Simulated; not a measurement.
# Nb4Br8Co4, PBE: a self-consistent calculation at fixed positions

Program: an electronic-structure code (development build), plane waves with its own PAW datasets. The cell is a known structure type with other elements put in, then strained and with its atoms displaced. It was generated, and needn't be a real material.

## Input

Lengths are in Å, energies in eV and positions fractional. Keys for the starting density, mixing and convergence are left out.

```yaml
crystal:
  lattice:
    - [5.92605, -0.065818, 0.038296]
    - [-0.041078, 3.766348, 0.025159]
    - [0.08509, 0.08957, 13.467385]
  atoms:
    - { symbol: Nb, position: [0.009029, 0.257125, 0.171498] }
    - { symbol: Nb, position: [0.495662, 0.753919, 0.673678] }
    - { symbol: Nb, position: [0.524975, 0.257033, 0.338941] }
    - { symbol: Nb, position: [0.969362, 0.711969, 0.832859] }
    - { symbol: Br, position: [0.145763, 0.262902, 0.702906] }
    - { symbol: Br, position: [0.361388, 0.750955, 0.186458] }
    - { symbol: Br, position: [0.636425, 0.222884, 0.80916] }
    - { symbol: Br, position: [0.850034, 0.758377, 0.303821] }
    - { symbol: Co, position: [0.02765, 0.268678, 0.417345] }
    - { symbol: Co, position: [0.466842, 0.76421, 0.913428] }
    - { symbol: Co, position: [0.526485, 0.261106, 0.078447] }
    - { symbol: Co, position: [0.982445, 0.7256, 0.583547] }
    - { symbol: Br, position: [0.186172, 0.233835, 0.968215] }
    - { symbol: Br, position: [0.309262, 0.746986, 0.458159] }
    - { symbol: Br, position: [0.692779, 0.223924, 0.53598] }
    - { symbol: Br, position: [0.799072, 0.739579, 0.03626] }
kpoints:
  mp_grid: { grid: [3, 5, 2], shift: [0.0, 0.5, 0.0] }
magnetization:
  spin_polarized: false
scf:
  occupations: { method: fermi_dirac }
  lower_state_search: "off"
hamiltonian:
  pseudopotentials: { kind: paw }
  xc: pbe
basis:
  ecutwfc: 420
```

## Result

- Free energy: -60969.9397 eV per cell, -3810.6212 eV per atom (its zero depends on the PAW datasets)
- Energy extrapolated to zero smearing: -60969.5126 eV per cell
- Valence electrons: 176
- k-points at the start of the run: 16
- Spin: not polarised

Electrons near each atom are the smooth valence density's integral over a sphere (radii in Å: Nb 1.40, Br 1.40, Co 1.39). The spheres may overlap, only waves up to 11 Å⁻¹ are summed, and the values aren't ionic charges.

| Atom | Electrons |
|---|---|
| Nb 1 | 11.15 |
| Nb 2 | 11.15 |
| Nb 3 | 11.18 |
| Nb 4 | 11.17 |
| Br 5 | 6.23 |
| Br 6 | 6.23 |
| Br 7 | 6.31 |
| Br 8 | 6.28 |
| Co 9 | 16.44 |
| Co 10 | 16.49 |
| Co 11 | 16.52 |
| Co 12 | 16.38 |
| Br 13 | 6.22 |
| Br 14 | 6.24 |
| Br 15 | 6.22 |
| Br 16 | 6.24 |

Long-wave Fourier components of the smooth valence density, as its integral over the cell times exp(-iG·r), in electrons:

| h k l | d, Å | Re | Im |
|---|---|---|---|
| 0 0 1 | 13.466 | 0.75 | 0.88 |
| 0 0 2 | 6.733 | 12.1 | 2.21 |
| 1 0 0 | 5.925 | -0.53 | 1.46 |
| 1 0 1 | 5.449 | -29.4 | -0.97 |
| 1 0 -1 | 5.397 | -30.1 | 1.17 |
| 0 0 3 | 4.489 | -0.15 | -2.98 |
| 1 0 2 | 4.477 | 2.65 | -2.66 |
| 1 0 -2 | 4.419 | -3.87 | -0.22 |
| 0 1 0 | 3.765 | -4.78 | -0.17 |
| 0 1 1 | 3.639 | -35.9 | 0.67 |
| 0 1 -1 | 3.614 | 40.3 | -0.04 |
| 1 0 3 | 3.600 | -20.5 | 3.38 |
| 1 0 -3 | 3.555 | -19.9 | -2.51 |
| 0 0 4 | 3.366 | -29.5 | 0.25 |

This state isn't known to be the ground state.
